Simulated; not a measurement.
# Eu4Ge4Pt4, PBE: a self-consistent calculation at fixed positions

Program: an electronic-structure code (development build), plane waves with its own PAW datasets. The cell is strained, with displaced atoms. It was generated, and needn't be a real material.

## Input

Lengths are in Å, energies in eV and positions fractional. Keys for the starting density, mixing and convergence are left out.

```yaml
crystal:
  lattice:
    - [6.594305, 0.104105, -0.022743]
    - [0.104105, 6.525368, -0.168136]
    - [-0.022743, -0.168136, 6.703347]
  atoms:
    - { symbol: Eu, position: [0.123819, 0.126405, 0.107669] }
    - { symbol: Eu, position: [0.424983, 0.840808, 0.597239] }
    - { symbol: Eu, position: [0.628796, 0.36549, 0.861083] }
    - { symbol: Eu, position: [0.894903, 0.635161, 0.40388] }
    - { symbol: Ge, position: [0.858939, 0.841638, 0.850529] }
    - { symbol: Ge, position: [0.627042, 0.138922, 0.321458] }
    - { symbol: Ge, position: [0.330473, 0.665374, 0.16864] }
    - { symbol: Ge, position: [0.145558, 0.309975, 0.640871] }
    - { symbol: Pt, position: [0.4276, 0.419546, 0.380501] }
    - { symbol: Pt, position: [0.094726, 0.566475, 0.965749] }
    - { symbol: Pt, position: [0.928705, 0.119333, 0.572705] }
    - { symbol: Pt, position: [0.586886, 0.929415, 0.079169] }
kpoints:
  mp_grid: { grid: [3, 3, 3], shift: [0.0, 0.0, 0.0] }
magnetization:
  spin_polarized: false
scf:
  occupations: { method: fermi_dirac }
  lower_state_search: "off"
hamiltonian:
  pseudopotentials: { kind: paw }
  xc: pbe
basis:
  ecutwfc: 420
```

## Result

- Free energy: -102317.3625 eV per cell, -8526.4469 eV per atom (its zero depends on the PAW datasets)
- Energy extrapolated to zero smearing: -102315.5922 eV per cell
- Valence electrons: 196
- k-points at the start of the run: 14
- Spin: not polarised

Electrons near each atom are the smooth valence density's integral over a sphere (radii in Å: Eu 1.40, Ge 1.40, Pt 1.40). The spheres may overlap, only waves up to 11 Å⁻¹ are summed, and the values aren't ionic charges.

| Atom | Electrons |
|---|---|
| Eu 1 | 14.68 |
| Eu 2 | 14.70 |
| Eu 3 | 14.65 |
| Eu 4 | 14.67 |
| Ge 5 | 13.09 |
| Ge 6 | 13.84 |
| Ge 7 | 13.71 |
| Ge 8 | 13.91 |
| Pt 9 | 17.21 |
| Pt 10 | 17.20 |
| Pt 11 | 17.44 |
| Pt 12 | 17.33 |

Long-wave Fourier components of the smooth valence density, as its integral over the cell times exp(-iG·r), in electrons:

| h k l | d, Å | Re | Im |
|---|---|---|---|
| 0 0 1 | 6.697 | 0.60 | -8.49 |
| 1 0 0 | 6.592 | -0.74 | -0.36 |
| 0 1 0 | 6.517 | 0.28 | -3.33 |
| 0 1 -1 | 4.793 | -1.92 | 15.5 |
| 1 0 -1 | 4.711 | 10.2 | -24.7 |
| 1 1 0 | 4.709 | -3.02 | 18.5 |
| 1 0 1 | 4.685 | -6.60 | 19.6 |
| 1 -1 0 | 4.563 | -2.52 | 26.3 |
| 0 1 1 | 4.556 | 4.91 | 17.6 |
| 1 1 -1 | 3.928 | -19.6 | 11.8 |
| 1 -1 1 | 3.828 | -11.7 | 5.56 |
| 1 1 1 | 3.780 | 3.82 | 8.43 |
| 1 -1 -1 | 3.717 | -9.65 | -11.2 |
| 0 0 2 | 3.348 | 16.5 | -3.59 |

This state isn't known to be the ground state.
